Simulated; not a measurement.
# V2As4, PBE: a self-consistent calculation at fixed positions

Program: an electronic-structure code (development build), plane waves with its own PAW datasets. The cell is a slab in vacuum. It was generated, and needn't be a real material.

## Input

Lengths are in Å, energies in eV and positions fractional. Keys for the starting density, mixing and convergence are left out.

```yaml
crystal:
  lattice:
    - [3.285187, 0.0, 0.0]
    - [-1.744782, -6.624884, 0.0]
    - [0.0, 0.0, 14.463771]
  atoms:
    - { symbol: V, position: [0.279276, 0.689122, 0.113615] }
    - { symbol: V, position: [0.133431, 0.239913, 0.187747] }
    - { symbol: As, position: [0.066313, 0.955463, 0.076156] }
    - { symbol: As, position: [0.455419, 0.980436, 0.2363] }
    - { symbol: As, position: [0.705889, 0.537583, 0.23832] }
    - { symbol: As, position: [0.662152, 0.387421, 0.063453] }
kpoints:
  mp_grid: { grid: [6, 3, 1], shift: [0.0, 0.0, 0.0] }
magnetization:
  spin_polarized: false
scf:
  occupations: { method: fermi_dirac }
  lower_state_search: "off"
hamiltonian:
  pseudopotentials: { kind: paw }
  xc: pbe
basis:
  ecutwfc: 420
```

## Result

- Free energy: -25248.9144 eV per cell, -4208.1524 eV per atom (its zero depends on the PAW datasets)
- Energy extrapolated to zero smearing: -25248.8128 eV per cell
- Valence electrons: 86
- k-points at the start of the run: 10
- Spin: not polarised

Electrons near each atom are the smooth valence density's integral over a sphere (radii in Å: V 1.40, As 1.40). The spheres may overlap, only waves up to 11 Å⁻¹ are summed, and the values aren't ionic charges.

| Atom | Electrons |
|---|---|
| V 1 | 12.39 |
| V 2 | 12.36 |
| As 3 | 14.25 |
| As 4 | 14.10 |
| As 5 | 14.03 |
| As 6 | 14.03 |

Long-wave Fourier components of the smooth valence density, as its integral over the cell times exp(-iG·r), in electrons:

| h k l | d, Å | Re | Im |
|---|---|---|---|
| 0 0 1 | 14.464 | 43.3 | -61.8 |
| 0 0 2 | 7.232 | -16.4 | -45.7 |
| 0 1 0 | 6.625 | -0.59 | -1.04 |
| 0 1 1 | 6.023 | -1.21 | -0.83 |
| 0 1 -1 | 6.023 | -0.21 | -0.59 |
| 0 1 2 | 4.885 | -1.01 | 0.85 |
| 0 1 -2 | 4.885 | -0.95 | 0.75 |
| 0 0 3 | 4.821 | -15.4 | -4.63 |
| 0 1 3 | 3.898 | 2.69 | 1.38 |
| 0 1 -3 | 3.898 | -4.31 | 0.22 |
| 0 0 4 | 3.616 | 8.06 | -7.81 |
| 0 2 0 | 3.312 | 15.3 | 6.68 |
| 0 2 1 | 3.229 | 2.23 | -2.63 |
| 0 2 -1 | 3.229 | 3.49 | 21.5 |

This state isn't known to be the ground state.
